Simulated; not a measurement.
# Tl3Se3Sb, a composed functional: a self-consistent calculation at fixed positions

Program: an electronic-structure code (development build), plane waves with its own PAW datasets. The cell is a known structure type with other elements put in, at an estimated volume. It was generated, and needn't be a real material.

## Input

Lengths are in Å, energies in eV and positions fractional. Keys for the starting density, mixing and convergence are left out.

```yaml
crystal:
  lattice:
    - [4.96612, 2.867187, 2.379582]
    - [-4.96612, 2.867187, 2.379582]
    - [0.0, -5.734384, 2.379582]
  atoms:
    - { symbol: Tl, position: [0.2052, 0.2052, 0.5896] }
    - { symbol: Tl, position: [0.5896, 0.2052, 0.2052] }
    - { symbol: Tl, position: [0.2052, 0.5896, 0.2052] }
    - { symbol: Se, position: [0.6532, 0.6532, 0.0376] }
    - { symbol: Se, position: [0.0376, 0.6532, 0.6532] }
    - { symbol: Se, position: [0.6532, 0.0376, 0.6532] }
    - { symbol: Sb, position: [0.745, 0.745, 0.745] }
kpoints:
  mp_grid: { grid: [4, 4, 4], shift: [0.5, 0.5, 0.5] }
magnetization:
  spin_polarized: false
scf:
  occupations: { method: fermi_dirac }
  lower_state_search: "off"
hamiltonian:
  pseudopotentials: { kind: paw }
  xc: { exchange: { b88: 0.62, pbe: 0.38 }, correlation: pbesol }
basis:
  ecutwfc: 420
```

## Result

- Free energy: -57413.6061 eV per cell, -8201.9437 eV per atom (its zero depends on the PAW datasets)
- Energy extrapolated to zero smearing: -57413.5849 eV per cell
- Valence electrons: 102
- k-points at the start of the run: 10
- Spin: not polarised

Electrons near each atom are the smooth valence density's integral over a sphere (radii in Å: Tl 1.40, Se 1.40, Sb 1.40). The spheres may overlap, only waves up to 11 Å⁻¹ are summed, and the values aren't ionic charges.

| Atom | Electrons |
|---|---|
| Tl 1 | 11.19 |
| Tl 2 | 11.19 |
| Tl 3 | 11.19 |
| Se 4 | 15.23 |
| Se 5 | 15.23 |
| Se 6 | 15.23 |
| Sb 7 | 13.78 |

Long-wave Fourier components of the smooth valence density, as the integral over the cell of the density times exp(-iG·r), in electrons:

| h k l | d, Å | Re | Im |
|---|---|---|---|
| 0 1 0 | 5.493 | -5.85 | 17.7 |
| 1 0 0 | 5.493 | -5.85 | 17.7 |
| 0 0 1 | 5.493 | -5.85 | 17.7 |
| 0 1 -1 | 4.966 | 0.14 | 0.00 |
| 1 0 -1 | 4.966 | 0.14 | 0.00 |
| 1 -1 0 | 4.966 | 0.14 | 0.00 |
| 1 1 -1 | 3.684 | 11.4 | 8.70 |
| 1 -1 1 | 3.684 | 11.4 | 8.70 |
| 1 -1 -1 | 3.684 | 11.4 | -8.70 |
| 1 1 0 | 3.297 | -24.1 | 20.6 |
| 0 1 1 | 3.297 | -24.1 | 20.6 |
| 1 0 1 | 3.297 | -24.1 | 20.6 |
| 0 2 -1 | 2.959 | -5.84 | 2.37 |
| 1 -2 0 | 2.959 | -5.84 | -2.37 |

This state isn't known to be the ground state.
